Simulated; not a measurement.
# Au2Br6Cs2, a composed functional: a self-consistent calculation at fixed positions

Program: an electronic-structure code (development build), plane waves with its own PAW datasets. The cell matches entry 2206091 of the Crystallography Open Database, at 1.034 times its volume per atom.

## Input

Lengths are in Å, energies in eV and positions fractional. Keys for the starting density, mixing and convergence are left out.

```yaml
crystal:
  lattice:
    - [0.0, 7.845199, 0.0]
    - [7.845199, 0.0, 0.0]
    - [3.9226, 3.9226, -5.716616]
  atoms:
    - { symbol: Au, position: [0.0, 0.0, 0.0] }
    - { symbol: Au, position: [0.5, 0.5, 0.0] }
    - { symbol: Br, position: [0.222, 0.222, 0.0] }
    - { symbol: Br, position: [0.222, 0.778, 0.0] }
    - { symbol: Br, position: [0.778, 0.778, 0.0] }
    - { symbol: Br, position: [0.778, 0.222, 0.0] }
    - { symbol: Br, position: [0.7122, 0.7122, 0.5756] }
    - { symbol: Br, position: [0.2878, 0.2878, 0.4244] }
    - { symbol: Cs, position: [0.75, 0.25, 0.5] }
    - { symbol: Cs, position: [0.25, 0.75, 0.5] }
kpoints:
  mp_grid: { grid: [3, 3, 3], shift: [0.0, 0.0, 0.5] }
magnetization:
  spin_polarized: false
scf:
  occupations: { method: fermi_dirac }
  lower_state_search: "off"
hamiltonian:
  pseudopotentials: { kind: paw }
  xc: { exchange: r2scan, correlation: pbe }
basis:
  ecutwfc: 500
```

## Result

- Free energy: -54459.4816 eV per cell, -5445.9482 eV per atom (its zero depends on the PAW datasets)
- Energy extrapolated to zero smearing: -54459.4803 eV per cell
- Valence electrons: 98
- k-points at the start of the run: 6
- Spin: not polarised

Electrons near each atom are the smooth valence density's integral over a sphere (radii in Å: Au 1.40, Br 1.40, Cs 1.40). The spheres may overlap, only waves up to 11 Å⁻¹ are summed, and the values aren't ionic charges.

| Atom | Electrons |
|---|---|
| Au 1 | 17.89 |
| Au 2 | 17.82 |
| Br 3 | 6.13 |
| Br 4 | 6.13 |
| Br 5 | 6.13 |
| Br 6 | 6.13 |
| Br 7 | 6.18 |
| Br 8 | 6.18 |
| Cs 9 | 6.68 |
| Cs 10 | 6.68 |

Long-wave Fourier components of the smooth valence density, as its integral over the cell times exp(-iG·r), in electrons:

| h k l | d, Å | Re | Im |
|---|---|---|---|
| 0 1 0 | 6.469 | 1.24 | 0.00 |
| 1 0 0 | 6.469 | 1.24 | 0.00 |
| 1 0 1 | 6.469 | 1.24 | 0.00 |
| 0 1 1 | 6.469 | 1.24 | 0.00 |
| 0 0 1 | 5.717 | 32.3 | 0.00 |
| 1 1 1 | 5.547 | 31.6 | 0.00 |
| 1 -1 0 | 5.547 | 31.6 | 0.00 |
| 1 1 0 | 3.981 | 30.3 | 0.00 |
| 1 -1 1 | 3.981 | 30.3 | 0.00 |
| 1 1 2 | 3.981 | 30.3 | 0.00 |
| 1 -1 -1 | 3.981 | 30.3 | 0.00 |
| 0 2 1 | 3.923 | 29.8 | 0.00 |
| 2 0 1 | 3.923 | 29.8 | 0.00 |
| 0 1 -1 | 3.428 | 7.08 | 0.00 |

This state isn't known to be the ground state.
